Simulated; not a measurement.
# ThPd2Ge2, PBE0: a self-consistent calculation at fixed positions

Program: an electronic-structure code (development build), plane waves with its own PAW datasets. The cell is strained, with displaced atoms. It was generated, and needn't be a real material.

## Input

Lengths are in Å, energies in eV and positions fractional. Keys for the starting density, mixing and convergence are left out.

```yaml
crystal:
  lattice:
    - [-0.002729, 4.229208, 0.001472]
    - [4.229277, -0.002729, -0.004453]
    - [2.118513, 2.111509, -4.992433]
  atoms:
    - { symbol: Th, position: [0.001618, 0.009137, 0.98108] }
    - { symbol: Pd, position: [0.768446, 0.19053, 0.47917], spin: 1.0 }
    - { symbol: Pd, position: [0.247496, 0.7876, 0.485212], spin: 1.0 }
    - { symbol: Ge, position: [0.338216, 0.329572, 0.253508] }
    - { symbol: Ge, position: [0.61708, 0.638365, 0.734107] }
kpoints:
  mp_grid: { grid: [3, 3, 2], shift: [0, 0, 0] }
magnetization:
  spin_polarized: true
scf:
  occupations: { method: fermi_dirac, width: 0.0264 }
hamiltonian:
  pseudopotentials: { kind: paw }
  xc: pbe0
basis:
  ecutwfc: 420
```

## Result

The hybrid ran on the mesh above. Its free energy and density were then corrected to a 5×5×4 mesh, by adding the change that a PBE run showed between the two meshes.

- Free energy: -35776.6401 eV per cell, -7155.3280 eV per atom (its zero depends on the PAW datasets)
- Valence electrons: 76
- k-points at the start of the run: 10
- Spin: collinear
- Total spin moment of the cell: about 0.2 μB

Electrons near each atom are the smooth valence density's integral over a sphere (radii in Å: Th 1.40, Pd 1.40, Ge 1.40). The spheres may overlap, only waves up to 11 Å⁻¹ are summed, and the values aren't ionic charges. The spin moments are the program's own, from other spheres that don't overlap.

| Atom | Electrons | Spin moment, μB |
|---|---|---|
| Th 1 | 8.43 | 0.02 |
| Pd 2 | 17.90 | 0.05 |
| Pd 3 | 17.90 | 0.05 |
| Ge 4 | 13.74 | 0.01 |
| Ge 5 | 13.52 | 0.01 |

Long-wave Fourier components of the smooth valence density, as its integral over the cell times exp(-iG·r), in electrons:

| h k l | d, Å | Re | Im |
|---|---|---|---|
| 0 0 1 | 4.991 | -24.2 | -2.56 |
| 0 1 1 | 3.897 | -20.1 | -3.68 |
| 1 0 0 | 3.895 | -6.36 | -2.13 |
| 1 0 1 | 3.893 | -11.3 | -2.33 |
| 0 1 0 | 3.891 | 1.71 | -1.02 |
| 1 -1 0 | 2.993 | 1.26 | 3.53 |
| 1 1 1 | 2.989 | -0.62 | 2.48 |
| 0 1 2 | 2.618 | 20.9 | 4.57 |
| 1 0 -1 | 2.616 | 15.2 | 1.39 |
| 1 0 2 | 2.614 | 15.8 | 3.50 |
| 0 1 -1 | 2.612 | 12.0 | 0.73 |
| 1 -1 -1 | 2.569 | 21.3 | -4.49 |
| 1 1 2 | 2.565 | 23.9 | 5.92 |
| 1 -1 1 | 2.564 | 18.8 | 0.06 |

This state isn't known to be the ground state.
